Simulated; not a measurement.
# B2Ir4, r2SCANh: a self-consistent calculation at fixed positions

Program: an electronic-structure code (development build), plane waves with its own PAW datasets. The cell is a known structure type with other elements put in, at an estimated volume. It was generated, and needn't be a real material.

## Input

Lengths are in Å, energies in eV and positions fractional. Keys for the starting density, mixing and convergence are left out.

```yaml
crystal:
  lattice:
    - [-2.667996, 2.667996, 2.270283]
    - [2.667996, -2.667996, 2.270283]
    - [2.667996, 2.667996, -2.270283]
  atoms:
    - { symbol: B, position: [0.25, 0.25, 0.0] }
    - { symbol: B, position: [0.75, 0.75, 0.0] }
    - { symbol: Ir, position: [0.6677, 0.1677, 0.8354] }
    - { symbol: Ir, position: [0.1677, 0.3323, 0.5] }
    - { symbol: Ir, position: [0.3323, 0.8323, 0.1646] }
    - { symbol: Ir, position: [0.8323, 0.6677, 0.5] }
kpoints:
  mp_grid: { grid: [3, 3, 3], shift: [0, 0, 0] }
magnetization:
  spin_polarized: false
scf:
  occupations: { method: fermi_dirac }
hamiltonian:
  pseudopotentials: { kind: paw }
  xc: r2scanh
basis:
  ecutwfc: 500
```

## Result

The hybrid ran on the mesh above. Its free energy and density were then corrected to a 5×5×5 mesh, by adding the change that an r2SCAN run showed between the two meshes.

- Free energy: -48100.3833 eV per cell, -8016.7305 eV per atom (its zero depends on the PAW datasets)
- Valence electrons: 74
- k-points at the start of the run: 6
- Spin: not polarised

Electrons near each atom are the smooth valence density's integral over a sphere (radii in Å: B 1.15, Ir 1.40). The spheres may overlap, only waves up to 11 Å⁻¹ are summed, and the values aren't ionic charges.

| Atom | Electrons |
|---|---|
| B 1 | 3.17 |
| B 2 | 3.17 |
| Ir 3 | 16.55 |
| Ir 4 | 16.55 |
| Ir 5 | 16.55 |
| Ir 6 | 16.55 |

Long-wave Fourier components of the smooth valence density, as its integral over the cell times exp(-iG·r), in electrons:

| h k l | d, Å | Re | Im |
|---|---|---|---|
| 0 0 1 | 3.773 | -8.14 | 0.00 |
| 1 -1 0 | 3.773 | -8.14 | 0.00 |
| 1 -1 1 | 2.668 | -15.8 | 0.00 |
| 1 -1 -1 | 2.668 | -15.8 | 0.00 |
| 1 1 -1 | 2.270 | 26.9 | 0.00 |
| 1 -2 1 | 2.112 | 18.8 | 0.00 |
| 0 1 -2 | 2.112 | -18.8 | 0.00 |
| 1 0 1 | 2.112 | -18.8 | 0.00 |
| 1 0 -2 | 2.112 | 18.8 | 0.00 |
| 1 -2 0 | 2.112 | -18.8 | 0.00 |
| 0 1 1 | 2.112 | 18.8 | 0.00 |
| 2 -1 0 | 2.112 | 18.8 | 0.00 |
| 2 -1 -1 | 2.112 | -18.8 | 0.00 |
| 0 2 -1 | 1.945 | -6.08 | 0.00 |

This state isn't known to be the ground state.
